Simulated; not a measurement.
# Li3Y4O8, a composed functional: a self-consistent calculation at fixed positions

Program: an electronic-structure code (development build), plane waves with its own PAW datasets. The cell is a crystal's, with a point defect. It was generated, and needn't be a real material.

## Input

Lengths are in Å, energies in eV and positions fractional. Keys for the starting density, mixing and convergence are left out.

```yaml
crystal:
  lattice:
    - [6.273977, -0.001018, 0.003746]
    - [-0.001029, 6.341306, -0.008408]
    - [-3.063629, -0.0069, 5.578109]
  atoms:
    - { symbol: Li, position: [0.258874, 0.656148, 0.986384] }
    - { symbol: Li, position: [0.735831, 0.341325, 0.001954] }
    - { symbol: Li, position: [0.284405, 0.861844, 0.544383] }
    - { symbol: "Y", position: [0.262344, 0.089883, 0.027569] }
    - { symbol: "Y", position: [0.751747, 0.633306, 0.491286] }
    - { symbol: "Y", position: [0.75835, 0.882698, 0.030156] }
    - { symbol: "Y", position: [0.24395, 0.385903, 0.51107] }
    - { symbol: O, position: [0.044269, 0.15303, 0.230891] }
    - { symbol: O, position: [0.96291, 0.635844, 0.255549] }
    - { symbol: O, position: [0.023665, 0.840899, 0.8057] }
    - { symbol: O, position: [0.985014, 0.362961, 0.720627] }
    - { symbol: O, position: [0.457551, 0.130286, 0.766793] }
    - { symbol: O, position: [0.549312, 0.628968, 0.750313] }
    - { symbol: O, position: [0.573225, 0.906347, 0.25022] }
    - { symbol: O, position: [0.478823, 0.390825, 0.268242] }
kpoints:
  mp_grid: { grid: [3, 3, 3], shift: [0.5, 0.0, 0.0] }
magnetization:
  spin_polarized: false
scf:
  occupations: { method: fermi_dirac }
  lower_state_search: "off"
hamiltonian:
  pseudopotentials: { kind: paw }
  xc: { exchange: r2scan, correlation: pbesol }
total_charge: 1
basis:
  ecutwfc: 500
```

## Result

- Free energy: -20669.7122 eV per cell, -1377.9808 eV per atom (its zero depends on the PAW datasets)
- Energy extrapolated to zero smearing: -20669.5204 eV per cell
- Valence electrons: 100
- k-points at the start of the run: 14
- Spin: not polarised

Electrons near each atom are the smooth valence density's integral over a sphere (radii in Å: Li 1.40, Y 1.40, O 0.95). The spheres may overlap, only waves up to 11 Å⁻¹ are summed, and the values aren't ionic charges.

| Atom | Electrons |
|---|---|
| Li 1 | 3.13 |
| Li 2 | 2.69 |
| Li 3 | 2.67 |
| Y 4 | 8.94 |
| Y 5 | 8.90 |
| Y 6 | 8.99 |
| Y 7 | 8.84 |
| O 8 | 5.69 |
| O 9 | 5.69 |
| O 10 | 5.68 |
| O 11 | 5.49 |
| O 12 | 5.65 |
| O 13 | 5.64 |
| O 14 | 5.73 |
| O 15 | 5.56 |

Long-wave Fourier components of the smooth valence density, as its integral over the cell times exp(-iG·r), in electrons:

| h k l | d, Å | Re | Im |
|---|---|---|---|
| 0 1 0 | 6.341 | -0.44 | 3.44 |
| 0 0 1 | 5.580 | 3.61 | -2.43 |
| 1 0 0 | 5.501 | -0.01 | -0.74 |
| 1 0 -1 | 5.437 | -2.63 | 1.94 |
| 0 1 -1 | 4.195 | 21.1 | 2.83 |
| 0 1 1 | 4.184 | 19.5 | -2.03 |
| 1 -1 0 | 4.159 | 16.6 | -4.49 |
| 1 1 0 | 4.152 | -19.8 | -2.35 |
| 1 1 -1 | 4.130 | 1.62 | -2.18 |
| 1 -1 -1 | 4.125 | -4.76 | 2.05 |
| 1 0 1 | 3.219 | 3.78 | 0.62 |
| 1 0 -2 | 3.181 | 1.60 | -1.77 |
| 0 2 0 | 3.171 | -1.48 | 1.51 |
| 2 0 -1 | 3.137 | 1.22 | -2.42 |

This state isn't known to be the ground state.
